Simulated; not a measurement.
# P6Sr2, r2SCAN: a self-consistent calculation at fixed positions

Program: an electronic-structure code (development build), plane waves with its own PAW datasets. The cell is disordered. It was generated, and needn't be a real material.

## Input

Lengths are in Å, energies in eV and positions fractional. Keys for the starting density, mixing and convergence are left out.

```yaml
crystal:
  lattice:
    - [6.055299, -0.833157, 0.376211]
    - [-0.527105, 5.703026, -0.143468]
    - [-0.418312, 0.691717, 5.559271]
  atoms:
    - { symbol: P, position: [0.428303, 0.704415, 0.558673] }
    - { symbol: P, position: [0.868567, 0.431914, 0.024601] }
    - { symbol: Sr, position: [0.074301, 0.940645, 0.768078] }
    - { symbol: Sr, position: [0.386975, 0.28164, 0.240554] }
    - { symbol: P, position: [0.627765, 0.185692, 0.724217] }
    - { symbol: P, position: [0.008534, 0.456614, 0.537618] }
    - { symbol: P, position: [0.873336, 0.999892, 0.256115] }
    - { symbol: P, position: [0.588457, 0.783405, 0.971231] }
kpoints:
  mp_grid: { grid: [3, 3, 3], shift: [0.0, 0.0, 0.5] }
magnetization:
  spin_polarized: false
scf:
  occupations: { method: fermi_dirac, width: 0.0331 }
  lower_state_search: "off"
hamiltonian:
  pseudopotentials: { kind: paw }
  xc: r2scan
basis:
  ecutwfc: 500
```

## Result

- Free energy: -11666.0053 eV per cell, -1458.2507 eV per atom (its zero depends on the PAW datasets)
- Energy extrapolated to zero smearing: -11665.9968 eV per cell
- Valence electrons: 50
- k-points at the start of the run: 14
- Spin: not polarised

Electrons near each atom are the smooth valence density's integral over a sphere (radii in Å: P 1.39, Sr 1.40). The spheres may overlap, only waves up to 11 Å⁻¹ are summed, and the values aren't ionic charges.

| Atom | Electrons |
|---|---|
| P 1 | 4.18 |
| P 2 | 4.19 |
| Sr 3 | 8.06 |
| Sr 4 | 8.02 |
| P 5 | 4.26 |
| P 6 | 4.14 |
| P 7 | 4.21 |
| P 8 | 4.30 |

Long-wave Fourier components of the smooth valence density, as the integral over the cell of the density times exp(-iG·r), in electrons:

| h k l | d, Å | Re | Im |
|---|---|---|---|
| 1 0 0 | 5.963 | 0.82 | -0.04 |
| 0 0 1 | 5.587 | 0.68 | 2.22 |
| 0 1 0 | 5.550 | 3.48 | -3.30 |
| 1 -1 0 | 4.617 | 3.65 | -1.95 |
| 0 1 1 | 4.152 | -5.50 | 4.88 |
| 1 0 -1 | 4.089 | 0.43 | -1.29 |
| 1 0 1 | 4.065 | -0.88 | 9.13 |
| 0 1 -1 | 3.753 | 8.33 | -4.41 |
| 1 -1 -1 | 3.724 | 0.42 | 2.69 |
| 1 1 0 | 3.670 | 2.51 | 1.99 |
| 1 -1 1 | 3.414 | 3.57 | -6.54 |
| 1 1 1 | 3.160 | 3.78 | 4.85 |
| 1 1 -1 | 2.982 | -5.35 | -7.36 |
| 2 0 0 | 2.981 | 6.91 | 2.13 |

This state isn't known to be the ground state.
